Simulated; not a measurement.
# Yb2P2, r2SCAN: a self-consistent calculation at fixed positions

Program: an electronic-structure code (development build), plane waves with its own PAW datasets. The cell is a known structure type with other elements put in, at an estimated volume. It was generated, and needn't be a real material.

## Input

Lengths are in Å, energies in eV and positions fractional. Keys for the starting density, mixing and convergence are left out.

```yaml
crystal:
  lattice:
    - [2.74251495, 2.74251495, 0.0]
    - [-2.74251495, 2.74251495, 0.0]
    - [0.0, 0.0, 5.4850299]
  atoms:
    - { symbol: Yb, position: [0.0, 0.0, 0.0], spin: 1.0 }
    - { symbol: Yb, position: [0.5, 0.5, 0.5], spin: 1.0 }
    - { symbol: P, position: [0.0, 0.0, 0.5] }
    - { symbol: P, position: [0.5, 0.5, 0.0] }
kpoints:
  mp_grid: { grid: [5, 5, 4], shift: [0.5, 0.5, 0.5] }
magnetization:
  spin_polarized: true
scf:
  occupations: { method: fermi_dirac }
hamiltonian:
  pseudopotentials: { kind: paw }
  xc: r2scan
basis:
  ecutwfc: 500
```

## Result

- Free energy: -29135.7962 eV per cell, -7283.9490 eV per atom (its zero depends on the PAW datasets)
- Energy extrapolated to zero smearing: -29135.7135 eV per cell
- Valence electrons: 58
- k-points at the start of the run: 50 (the crystal's symmetry wasn't imposed)
- Spin: collinear
- Total spin moment of the cell: about 1.5 μB

Electrons near each atom are the smooth valence density's integral over a sphere (radii in Å: Yb 1.40, P 1.39). The spheres may overlap, only waves up to 11 Å⁻¹ are summed, and the values aren't ionic charges. The spin moments are the program's own, from other spheres that don't overlap.

| Atom | Electrons | Spin moment, μB |
|---|---|---|
| Yb 1 | 22.07 | 0.65 |
| Yb 2 | 22.07 | 0.65 |
| P 3 | 4.73 | 0.05 |
| P 4 | 4.73 | 0.05 |

Long-wave Fourier components of the smooth valence density, as its integral over the cell times exp(-iG·r), in electrons:

| h k l | d, Å | Re | Im |
|---|---|---|---|
| 0 1 1 | 3.167 | 29.6 | 0.00 |
| 0 1 -1 | 3.167 | 29.6 | 0.00 |
| 1 0 1 | 3.167 | 29.6 | 0.00 |
| 1 0 -1 | 3.167 | 29.6 | 0.00 |
| 0 0 2 | 2.743 | 33.9 | 0.00 |
| 1 1 0 | 2.743 | 33.8 | 0.00 |
| 1 -1 0 | 2.743 | 33.8 | 0.00 |
| 0 2 0 | 1.939 | 23.2 | 0.00 |
| 1 1 2 | 1.939 | 23.2 | 0.00 |
| 1 1 -2 | 1.939 | 23.2 | 0.00 |
| 1 -1 2 | 1.939 | 23.2 | 0.00 |
| 1 -1 -2 | 1.939 | 23.2 | 0.00 |
| 2 0 0 | 1.939 | 23.2 | 0.00 |
| 0 1 3 | 1.654 | 18.9 | 0.00 |

This state isn't known to be the ground state.
